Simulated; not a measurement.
# Sn2LaRb, a composed functional: a self-consistent calculation at fixed positions

Program: an electronic-structure code (development build), plane waves with its own PAW datasets. The cell is a known structure type with other elements put in, at an estimated volume. It was generated, and needn't be a real material.

## Input

Lengths are in Å, energies in eV and positions fractional. Keys for the starting density, mixing and convergence are left out.

```yaml
crystal:
  lattice:
    - [4.274779, 0.0, 0.0]
    - [-2.137389, 3.702067, 0.0]
    - [-2.137389, 1.234022, 7.947417]
  atoms:
    - { symbol: Sn, position: [0.23314, 0.76686, 0.69942] }
    - { symbol: Sn, position: [0.76686, 0.23314, 0.30058] }
    - { symbol: La, position: [0.5, 0.5, 0.5] }
    - { symbol: Rb, position: [0.0, 0.0, 0.0] }
kpoints:
  mp_grid: { grid: [5, 5, 3], shift: [0.5, 0.5, 0.5] }
magnetization:
  spin_polarized: false
scf:
  occupations: { method: fermi_dirac, width: 0.0187 }
  lower_state_search: "off"
hamiltonian:
  pseudopotentials: { kind: paw }
  xc: { exchange: r2scan, correlation: pbe }
basis:
  ecutwfc: 500
```

## Result

- Free energy: -21616.9626 eV per cell, -5404.2406 eV per atom (its zero depends on the PAW datasets)
- Energy extrapolated to zero smearing: -21616.9603 eV per cell
- Valence electrons: 48
- k-points at the start of the run: 24
- Spin: not polarised

Electrons near each atom are the smooth valence density's integral over a sphere (radii in Å: Sn 1.40, La 1.40, Rb 1.40). The spheres may overlap, only waves up to 11 Å⁻¹ are summed, and the values aren't ionic charges.

| Atom | Electrons |
|---|---|
| Sn 1 | 12.39 |
| Sn 2 | 12.39 |
| La 3 | 8.51 |
| Rb 4 | 7.53 |

Long-wave Fourier components of the smooth valence density, as its integral over the cell times exp(-iG·r), in electrons:

| h k l | d, Å | Re | Im |
|---|---|---|---|
| 0 0 1 | 7.947 | -9.57 | 0.00 |
| 0 0 2 | 3.974 | -4.72 | 0.00 |
| 1 0 0 | 3.658 | 1.87 | 0.00 |
| 0 1 0 | 3.658 | 1.87 | 0.00 |
| 1 -1 -1 | 3.658 | 1.90 | 0.00 |
| 1 0 -1 | 3.535 | -8.01 | 0.00 |
| 1 -1 0 | 3.535 | -8.01 | 0.00 |
| 0 1 1 | 3.535 | -8.01 | 0.00 |
| 1 0 1 | 3.145 | 24.2 | 0.00 |
| 0 1 -1 | 3.145 | 24.2 | 0.00 |
| 1 -1 -2 | 3.145 | 24.2 | 0.00 |
| 0 1 2 | 2.924 | 8.30 | 0.00 |
| 1 0 -2 | 2.924 | 8.30 | 0.00 |
| 1 -1 1 | 2.924 | 8.31 | 0.00 |

This state isn't known to be the ground state.
